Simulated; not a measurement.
# Ru3Na3O6, PBE: a self-consistent calculation at fixed positions

Program: an electronic-structure code (development build), plane waves with its own PAW datasets. The cell is a slab in vacuum. It was generated, and needn't be a real material.

## Input

Lengths are in Å, energies in eV and positions fractional. Keys for the starting density, mixing and convergence are left out.

```yaml
crystal:
  lattice:
    - [5.787228, 0.0, 0.0]
    - [-0.77768, 2.917465, 0.0]
    - [0.0, 0.0, 16.403475]
  atoms:
    - { symbol: Ru, position: [0.469659, 0.672239, 0.061957] }
    - { symbol: Ru, position: [0.381518, 0.172224, 0.216814] }
    - { symbol: Ru, position: [0.305284, 0.635933, 0.376037] }
    - { symbol: Na, position: [0.928492, 0.424924, 0.143369] }
    - { symbol: Na, position: [0.86193, 0.882882, 0.294987] }
    - { symbol: Na, position: [0.765626, 0.355595, 0.455963] }
    - { symbol: O, position: [0.696775, 0.262479, 0.016494] }
    - { symbol: O, position: [0.621301, 0.764243, 0.181763] }
    - { symbol: O, position: [0.523826, 0.235232, 0.334714] }
    - { symbol: O, position: [0.24151, 0.069127, 0.102543] }
    - { symbol: O, position: [0.1772, 0.581723, 0.260067] }
    - { symbol: O, position: [0.094804, 0.997056, 0.423641] }
kpoints:
  mp_grid: { grid: [3, 6, 1], shift: [0.0, 0.0, 0.0] }
magnetization:
  spin_polarized: false
scf:
  occupations: { method: fermi_dirac }
  lower_state_search: "off"
hamiltonian:
  pseudopotentials: { kind: paw }
  xc: pbe
basis:
  ecutwfc: 420
```

## Result

- Free energy: -25494.2498 eV per cell, -2124.5208 eV per atom (its zero depends on the PAW datasets)
- Energy extrapolated to zero smearing: -25494.0378 eV per cell
- Valence electrons: 111
- k-points at the start of the run: 10
- Spin: not polarised

Electrons near each atom are the smooth valence density's integral over a sphere (radii in Å: Ru 1.40, Na 1.40, O 0.95). The spheres may overlap, only waves up to 11 Å⁻¹ are summed, and the values aren't ionic charges.

| Atom | Electrons |
|---|---|
| Ru 1 | 15.08 |
| Ru 2 | 15.59 |
| Ru 3 | 15.39 |
| Na 4 | 8.45 |
| Na 5 | 8.45 |
| Na 6 | 8.30 |
| O 7 | 5.48 |
| O 8 | 5.66 |
| O 9 | 5.70 |
| O 10 | 5.67 |
| O 11 | 5.73 |
| O 12 | 5.61 |

Long-wave Fourier components of the smooth valence density, as the integral over the cell of the density times exp(-iG·r), in electrons:

| h k l | d, Å | Re | Im |
|---|---|---|---|
| 0 0 1 | 16.404 | 5.66 | -73.6 |
| 0 0 2 | 8.202 | -6.38 | -1.26 |
| 1 0 0 | 5.592 | -18.6 | -10.7 |
| 0 0 3 | 5.468 | 3.99 | -20.8 |
| 1 0 1 | 5.293 | -26.1 | 13.7 |
| 1 0 -1 | 5.293 | -0.34 | -7.91 |
| 1 0 2 | 4.620 | 2.10 | 17.2 |
| 1 0 -2 | 4.620 | -5.49 | 3.63 |
| 0 0 4 | 4.101 | -3.92 | 0.08 |
| 1 0 3 | 3.909 | -11.4 | -0.42 |
| 1 0 -3 | 3.909 | -5.30 | -7.50 |
| 1 0 4 | 3.307 | -4.22 | 19.5 |
| 1 0 -4 | 3.307 | -1.70 | 3.63 |
| 0 0 5 | 3.281 | 6.28 | -11.8 |

This state isn't known to be the ground state.
